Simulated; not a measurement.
# Ce2Pb6Rh4Si4, r2SCAN: a self-consistent calculation at fixed positions

Program: an electronic-structure code (development build), plane waves with its own PAW datasets. The cell is a stack of two films. It was generated, and needn't be a real material.

## Input

Lengths are in Å, energies in eV and positions fractional. Keys for the starting density, mixing and convergence are left out.

```yaml
crystal:
  lattice:
    - [4.851156, -0.005105, 0.000189]
    - [-0.005572, 5.283802, -0.000992]
    - [0.000565, -0.002721, 14.521809]
  atoms:
    - { symbol: Ce, position: [0.611044, 0.298751, 0.253808] }
    - { symbol: Ce, position: [0.606747, 0.293288, 0.587509] }
    - { symbol: Pb, position: [0.117038, 0.787239, 0.249215] }
    - { symbol: Pb, position: [0.10995, 0.793323, 0.585398] }
    - { symbol: Pb, position: [0.60891, 0.78464, 0.085067] }
    - { symbol: Pb, position: [0.605409, 0.7977, 0.420662] }
    - { symbol: Pb, position: [0.104741, 0.291608, 0.082408] }
    - { symbol: Pb, position: [0.104872, 0.309114, 0.415532] }
    - { symbol: Rh, position: [0.079414, 0.771252, 0.905608] }
    - { symbol: Rh, position: [0.580001, 0.107481, 0.937403] }
    - { symbol: Rh, position: [0.379934, 0.434934, 0.782871] }
    - { symbol: Rh, position: [0.878339, 0.105816, 0.754912] }
    - { symbol: Si, position: [0.085729, 0.286911, 0.907776] }
    - { symbol: Si, position: [0.571245, 0.597675, 0.934663] }
    - { symbol: Si, position: [0.356152, 0.940222, 0.779091] }
    - { symbol: Si, position: [0.862706, 0.617687, 0.754366] }
kpoints:
  mp_grid: { grid: [4, 4, 2], shift: [0.0, 0.5, 0.0] }
magnetization:
  spin_polarized: false
scf:
  occupations: { method: gaussian, width: 0.0168 }
  lower_state_search: standard
hamiltonian:
  pseudopotentials: { kind: paw }
  xc: r2scan
basis:
  ecutwfc: 500
```

## Result

- Free energy: -112926.6804 eV per cell, -7057.9175 eV per atom (its zero depends on the PAW datasets)
- Energy extrapolated to zero smearing: -112926.6791 eV per cell
- Valence electrons: 192
- k-points at the start of the run: 16
- Spin: not polarised

Electrons near each atom are the smooth valence density's integral over a sphere (radii in Å: Ce 1.40, Pb 1.40, Rh 1.40, Si 1.40). The spheres may overlap, only waves up to 11 Å⁻¹ are summed, and the values aren't ionic charges.

| Atom | Electrons |
|---|---|
| Ce 1 | 9.25 |
| Ce 2 | 9.24 |
| Pb 3 | 12.04 |
| Pb 4 | 12.05 |
| Pb 5 | 12.20 |
| Pb 6 | 12.02 |
| Pb 7 | 12.07 |
| Pb 8 | 12.06 |
| Rh 9 | 16.37 |
| Rh 10 | 16.27 |
| Rh 11 | 16.40 |
| Rh 12 | 16.31 |
| Si 13 | 3.54 |
| Si 14 | 3.49 |
| Si 15 | 3.36 |
| Si 16 | 3.28 |

Long-wave Fourier components of the smooth valence density, as its integral over the cell times exp(-iG·r), in electrons:

| h k l | d, Å | Re | Im |
|---|---|---|---|
| 0 0 1 | 14.522 | 18.8 | 20.7 |
| 0 0 2 | 7.261 | -2.65 | 19.8 |
| 0 1 0 | 5.284 | 8.66 | -1.96 |
| 0 1 -1 | 4.966 | -2.58 | -4.88 |
| 0 1 1 | 4.965 | 16.8 | 3.07 |
| 1 0 0 | 4.851 | 4.03 | -3.80 |
| 0 0 3 | 4.841 | -7.28 | -4.07 |
| 1 0 1 | 4.601 | -4.82 | 1.71 |
| 1 0 -1 | 4.601 | -4.67 | -1.29 |
| 0 1 -2 | 4.273 | 6.79 | 6.45 |
| 0 1 2 | 4.272 | 7.06 | 11.5 |
| 1 0 2 | 4.034 | -2.54 | 0.03 |
| 1 0 -2 | 4.034 | -9.81 | 5.56 |
| 0 0 4 | 3.631 | 2.44 | -0.29 |

This state isn't known to be the ground state.
